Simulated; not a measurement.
# Rb4S2, PBEsol: a self-consistent calculation at fixed positions

Program: an electronic-structure code (development build), plane waves with its own PAW datasets. The cell is a known structure type with other elements put in, at an estimated volume. It was generated, and needn't be a real material.

## Input

Lengths are in Å, energies in eV and positions fractional. Keys for the starting density, mixing and convergence are left out.

```yaml
crystal:
  lattice:
    - [3.137685, 5.434628, 0.0]
    - [-3.137685, 5.434628, 0.0]
    - [0.0, 0.0, 8.654334]
  atoms:
    - { symbol: Rb, position: [0.0, 0.0, 0.0] }
    - { symbol: Rb, position: [0.0, 0.0, 0.5] }
    - { symbol: S, position: [0.3333, 0.3334, 0.25] }
    - { symbol: S, position: [0.6666, 0.6667, 0.75] }
    - { symbol: Rb, position: [0.6667, 0.6666, 0.25] }
    - { symbol: Rb, position: [0.3334, 0.3333, 0.75] }
kpoints:
  mp_grid: { grid: [4, 4, 2], shift: [0.0, 0.0, 0.5] }
magnetization:
  spin_polarized: false
scf:
  occupations: { method: fermi_dirac, width: 0.1163 }
  lower_state_search: "off"
hamiltonian:
  pseudopotentials: { kind: paw }
  xc: pbesol
basis:
  ecutwfc: 420
```

## Result

- Free energy: -14641.9455 eV per cell, -2440.3243 eV per atom (its zero depends on the PAW datasets)
- Energy extrapolated to zero smearing: -14641.9437 eV per cell
- Valence electrons: 48
- k-points at the start of the run: 7
- Spin: not polarised

Electrons near each atom are the smooth valence density's integral over a sphere (radii in Å: Rb 1.40, S 1.32). The spheres may overlap, only waves up to 11 Å⁻¹ are summed, and the values aren't ionic charges.

| Atom | Electrons |
|---|---|
| Rb 1 | 7.42 |
| Rb 2 | 7.42 |
| S 3 | 5.05 |
| S 4 | 5.05 |
| Rb 5 | 7.43 |
| Rb 6 | 7.43 |

Long-wave Fourier components of the smooth valence density, as its integral over the cell times exp(-iG·r), in electrons:

| h k l | d, Å | Re | Im |
|---|---|---|---|
| 0 1 0 | 5.435 | 1.50 | 0.00 |
| 1 0 0 | 5.435 | 1.50 | 0.00 |
| 1 1 0 | 5.435 | 1.50 | 0.00 |
| 0 1 1 | 4.602 | 2.75 | 0.01 |
| 0 1 -1 | 4.602 | -2.75 | -0.01 |
| 1 0 1 | 4.602 | 2.75 | -0.01 |
| 1 0 -1 | 4.602 | -2.75 | 0.01 |
| 1 1 1 | 4.602 | -2.75 | 0.00 |
| 1 1 -1 | 4.602 | 2.75 | 0.00 |
| 0 0 2 | 4.327 | -8.60 | 0.00 |
| 0 1 2 | 3.385 | 17.6 | 0.00 |
| 0 1 -2 | 3.385 | 17.6 | 0.00 |
| 1 0 2 | 3.385 | 17.6 | 0.00 |
| 1 0 -2 | 3.385 | 17.6 | 0.00 |

This state isn't known to be the ground state.
